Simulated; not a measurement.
# Rh4La2, PBEsol with spin-orbit coupling: a self-consistent calculation at fixed positions

Program: an electronic-structure code (development build), plane waves with its own PAW datasets. The cell matches entry 1523500 of the Crystallography Open Database, at 1.032 times its volume per atom.

## Input

Lengths are in Å, energies in eV and positions fractional. Keys for the starting density, mixing and convergence are left out.

```yaml
crystal:
  lattice:
    - [0.0, 3.863456, 3.863456]
    - [3.863456, 0.0, 3.863456]
    - [3.863456, 3.863456, 0.0]
  atoms:
    - { symbol: Rh, position: [0.625, 0.625, 0.625], spin: 1, spin_axis: [0.70711, 0.70711, 0.0] }
    - { symbol: Rh, position: [0.125, 0.625, 0.625], spin: 1, spin_axis: [0.70711, 0.70711, 0.0] }
    - { symbol: Rh, position: [0.625, 0.625, 0.125], spin: 1, spin_axis: [0.70711, 0.70711, 0.0] }
    - { symbol: Rh, position: [0.625, 0.125, 0.625], spin: 1, spin_axis: [0.70711, 0.70711, 0.0] }
    - { symbol: La, position: [0.0, 0.0, 0.0] }
    - { symbol: La, position: [0.25, 0.25, 0.25] }
kpoints:
  mp_grid: { grid: [4, 4, 4], shift: [0.0, 0.0, 0.0] }
magnetization:
  noncollinear: true
  spin_orbit: true
scf:
  occupations: { method: fermi_dirac, width: 0.0879 }
hamiltonian:
  pseudopotentials: { kind: paw_fr }
  xc: pbesol
basis:
  ecutwfc: 420
```

## Result

- Free energy: -37698.8756 eV per cell, -6283.1459 eV per atom (its zero depends on the PAW datasets)
- Energy extrapolated to zero smearing: -37698.8187 eV per cell
- Valence electrons: 90
- k-points at the start of the run: 18
- Spin: spinor wavefunctions, with every site's spin moment under 0.01 μB

Electrons near each atom are the smooth valence density's integral over a sphere (radii in Å: Rh 1.40, La 1.40). The spheres may overlap, only waves up to 11 Å⁻¹ are summed, and the values aren't ionic charges.

| Atom | Electrons |
|---|---|
| Rh 1 | 16.28 |
| Rh 2 | 16.28 |
| Rh 3 | 16.28 |
| Rh 4 | 16.28 |
| La 5 | 8.33 |
| La 6 | 8.33 |

Long-wave Fourier components of the smooth valence density, as its integral over the cell times exp(-iG·r), in electrons:

| h k l | d, Å | Re | Im |
|---|---|---|---|
| 0 1 0 | 4.461 | -12.7 | 12.7 |
| 1 0 0 | 4.461 | -12.7 | 12.7 |
| 1 1 1 | 4.461 | -12.7 | -12.7 |
| 0 0 1 | 4.461 | -12.7 | 12.7 |
| 1 2 1 | 2.732 | 6.58 | 0.00 |
| 2 1 1 | 2.732 | 6.58 | 0.00 |
| 0 1 -1 | 2.732 | 6.58 | 0.00 |
| 1 0 -1 | 2.732 | 6.58 | 0.00 |
| 1 1 2 | 2.732 | 6.58 | 0.00 |
| 1 -1 0 | 2.732 | 6.58 | 0.00 |
| 1 1 -1 | 2.330 | 14.0 | -14.0 |
| 1 2 0 | 2.330 | 14.0 | 14.0 |
| 1 2 2 | 2.330 | 14.0 | -14.0 |
| 2 1 0 | 2.330 | 14.0 | 14.0 |

This state isn't known to be the ground state.
